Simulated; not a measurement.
# Au2Ni3Rh2, PBE: a self-consistent calculation at fixed positions

Program: an electronic-structure code (development build), plane waves with its own PAW datasets. The cell is a known structure type with other elements put in, at an estimated volume. It was generated, and needn't be a real material.

## Input

Lengths are in Å, energies in eV and positions fractional. Keys for the starting density, mixing and convergence are left out.

```yaml
crystal:
  lattice:
    - [2.441985, -1.409878, -3.98774]
    - [0.0, 2.819765, -3.98774]
    - [2.441985, 1.409878, 3.98774]
  atoms:
    - { symbol: Au, position: [0.0, 0.0, 0.0] }
    - { symbol: Au, position: [0.5, 0.5, 0.5] }
    - { symbol: Ni, position: [0.5, 0.0, 0.5] }
    - { symbol: Ni, position: [0.0, 0.5, 0.5] }
    - { symbol: Ni, position: [0.0, 0.0, 0.5] }
    - { symbol: Rh, position: [0.285, 0.285, 0.855] }
    - { symbol: Rh, position: [0.715, 0.715, 0.145] }
kpoints:
  mp_grid: { grid: [5, 5, 5], shift: [0.0, 0.0, 0.0] }
magnetization:
  spin_polarized: false
scf:
  occupations: { method: fermi_dirac }
  lower_state_search: "off"
hamiltonian:
  pseudopotentials: { kind: paw }
  xc: pbe
basis:
  ecutwfc: 420
```

## Result

- Free energy: -56611.6327 eV per cell, -8087.3761 eV per atom (its zero depends on the PAW datasets)
- Energy extrapolated to zero smearing: -56611.4847 eV per cell
- Valence electrons: 126
- k-points at the start of the run: 19
- Spin: not polarised

Electrons near each atom are the smooth valence density's integral over a sphere (radii in Å: Au 1.40, Ni 1.38, Rh 1.40). The spheres may overlap, only waves up to 11 Å⁻¹ are summed, and the values aren't ionic charges.

| Atom | Electrons |
|---|---|
| Au 1 | 18.37 |
| Au 2 | 18.45 |
| Ni 3 | 19.72 |
| Ni 4 | 19.72 |
| Ni 5 | 19.72 |
| Rh 6 | 17.47 |
| Rh 7 | 17.47 |

Long-wave Fourier components of the smooth valence density, as its integral over the cell times exp(-iG·r), in electrons:

| h k l | d, Å | Re | Im |
|---|---|---|---|
| 0 0 1 | 3.988 | -29.8 | 0.00 |
| 1 1 -1 | 3.988 | 9.58 | 0.00 |
| 0 1 0 | 3.988 | 9.58 | 0.00 |
| 1 0 0 | 3.988 | 9.58 | 0.00 |
| 0 1 -1 | 3.454 | -9.88 | 0.00 |
| 1 0 -1 | 3.454 | -9.88 | 0.00 |
| 1 1 0 | 3.454 | -9.88 | 0.00 |
| 0 1 1 | 2.442 | 17.9 | 0.00 |
| 1 0 1 | 2.442 | 17.9 | 0.00 |
| 1 1 -2 | 2.442 | 17.9 | 0.00 |
| 1 2 -1 | 2.442 | 24.1 | 0.00 |
| 2 1 -1 | 2.442 | 24.1 | 0.00 |
| 1 -1 0 | 2.442 | 24.1 | 0.00 |
| 0 1 -2 | 2.083 | -1.79 | 0.00 |

This state isn't known to be the ground state.
